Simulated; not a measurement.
# Sb2Te3, PBE: a self-consistent calculation at fixed positions

Program: an electronic-structure code (development build), plane waves with its own PAW datasets. The cell matches entry 9007590 of the Crystallography Open Database, at 1.008 times its volume per atom.

## Input

Lengths are in Å, energies in eV and positions fractional. Keys for the starting density, mixing and convergence are left out.

```yaml
crystal:
  lattice:
    - [2.1373, 3.70191, 0.0]
    - [-2.1373, 3.70191, 0.0]
    - [0.0, -2.46794, 10.177908]
  atoms:
    - { symbol: Sb, position: [0.3988, 0.3988, 0.1964] }
    - { symbol: Sb, position: [0.6012, 0.6012, 0.8036] }
    - { symbol: Te, position: [0.7872, 0.7872, 0.3616] }
    - { symbol: Te, position: [0.2128, 0.2128, 0.6384] }
    - { symbol: Te, position: [0.0, 0.0, 0.0] }
kpoints:
  mp_grid: { grid: [5, 5, 2], shift: [0.5, 0.5, 0.0] }
magnetization:
  spin_polarized: false
scf:
  occupations: { method: methfessel_paxton, width: 0.0141 }
  lower_state_search: "off"
hamiltonian:
  pseudopotentials: { kind: paw }
  xc: pbe
basis:
  ecutwfc: 420
```

## Result

- Free energy: -33909.4275 eV per cell, -6781.8855 eV per atom (its zero depends on the PAW datasets)
- Energy extrapolated to zero smearing: -33909.4275 eV per cell
- Valence electrons: 78
- k-points at the start of the run: 18
- Spin: not polarised

Electrons near each atom are the smooth valence density's integral over a sphere (radii in Å: Sb 1.40, Te 1.40). The spheres may overlap, only waves up to 11 Å⁻¹ are summed, and the values aren't ionic charges.

| Atom | Electrons |
|---|---|
| Sb 1 | 12.92 |
| Sb 2 | 12.92 |
| Te 3 | 14.04 |
| Te 4 | 14.04 |
| Te 5 | 14.09 |

Long-wave Fourier components of the smooth valence density, as its integral over the cell times exp(-iG·r), in electrons:

| h k l | d, Å | Re | Im |
|---|---|---|---|
| 0 0 1 | 10.178 | 4.96 | 0.00 |
| 0 0 2 | 5.089 | -10.1 | 0.00 |
| 0 1 0 | 3.675 | -0.40 | 0.00 |
| 1 0 0 | 3.675 | -0.40 | 0.00 |
| 1 1 -1 | 3.675 | -0.39 | 0.00 |
| 0 1 -1 | 3.598 | -2.56 | 0.00 |
| 1 0 -1 | 3.598 | -2.56 | 0.00 |
| 1 1 0 | 3.598 | -2.55 | 0.00 |
| 0 0 3 | 3.393 | 11.8 | 0.00 |
| 0 1 1 | 3.331 | 6.58 | 0.00 |
| 1 0 1 | 3.331 | 6.58 | 0.00 |
| 1 1 -2 | 3.331 | 6.59 | 0.00 |
| 0 1 -2 | 3.166 | 46.2 | 0.00 |
| 1 0 -2 | 3.166 | 46.2 | 0.00 |

This state isn't known to be the ground state.
